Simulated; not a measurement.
# CdI2, PBE: a self-consistent calculation at fixed positions

Program: an electronic-structure code (development build), plane waves with its own PAW datasets. The cell is a known structure type with other elements put in, then strained and with its atoms displaced. It was generated, and needn't be a real material.

## Input

Lengths are in Å, energies in eV and positions fractional. Keys for the starting density, mixing and convergence are left out.

```yaml
crystal:
  lattice:
    - [4.287348, 0.035181, 0.130373]
    - [-2.113207, 3.73013, -0.148927]
    - [0.213737, -0.158524, 6.690043]
  atoms:
    - { symbol: Cd, position: [0.056124, 0.020928, 0.99484] }
    - { symbol: I, position: [0.408103, 0.656543, 0.270703] }
    - { symbol: I, position: [0.68187, 0.33437, 0.731336] }
kpoints:
  mp_grid: { grid: [5, 5, 3], shift: [0.5, 0.5, 0.0] }
magnetization:
  spin_polarized: false
scf:
  occupations: { method: fermi_dirac }
  lower_state_search: "off"
hamiltonian:
  pseudopotentials: { kind: paw }
  xc: pbe
basis:
  ecutwfc: 420
```

## Result

- Free energy: -23281.8617 eV per cell, -7760.6206 eV per atom (its zero depends on the PAW datasets)
- Energy extrapolated to zero smearing: -23281.8617 eV per cell
- Valence electrons: 54
- k-points at the start of the run: 38
- Spin: not polarised

Electrons near each atom are the smooth valence density's integral over a sphere (radii in Å: Cd 1.40, I 1.40). The spheres may overlap, only waves up to 11 Å⁻¹ are summed, and the values aren't ionic charges.

| Atom | Electrons |
|---|---|
| Cd 1 | 18.53 |
| I 2 | 15.07 |
| I 3 | 15.08 |

Long-wave Fourier components of the smooth valence density, as its integral over the cell times exp(-iG·r), in electrons:

| h k l | d, Å | Re | Im |
|---|---|---|---|
| 0 0 1 | 6.675 | 14.4 | 0.59 |
| 1 0 0 | 3.746 | -0.73 | -0.90 |
| 0 1 0 | 3.744 | 2.39 | -2.35 |
| 1 -1 0 | 3.687 | 8.06 | -1.17 |
| 1 -1 1 | 3.338 | 34.6 | -9.44 |
| 0 0 2 | 3.337 | -7.11 | 1.21 |
| 0 1 -1 | 3.333 | -3.01 | -2.95 |
| 1 0 1 | 3.312 | -0.63 | -0.28 |
| 1 0 -1 | 3.224 | 30.2 | -10.1 |
| 0 1 1 | 3.202 | 33.2 | -0.95 |
| 1 -1 -1 | 3.127 | -4.85 | 2.27 |
| 1 -1 2 | 2.575 | 12.8 | -2.18 |
| 0 1 -2 | 2.551 | 24.1 | -1.81 |
| 1 0 2 | 2.532 | 24.7 | -7.43 |

This state isn't known to be the ground state.
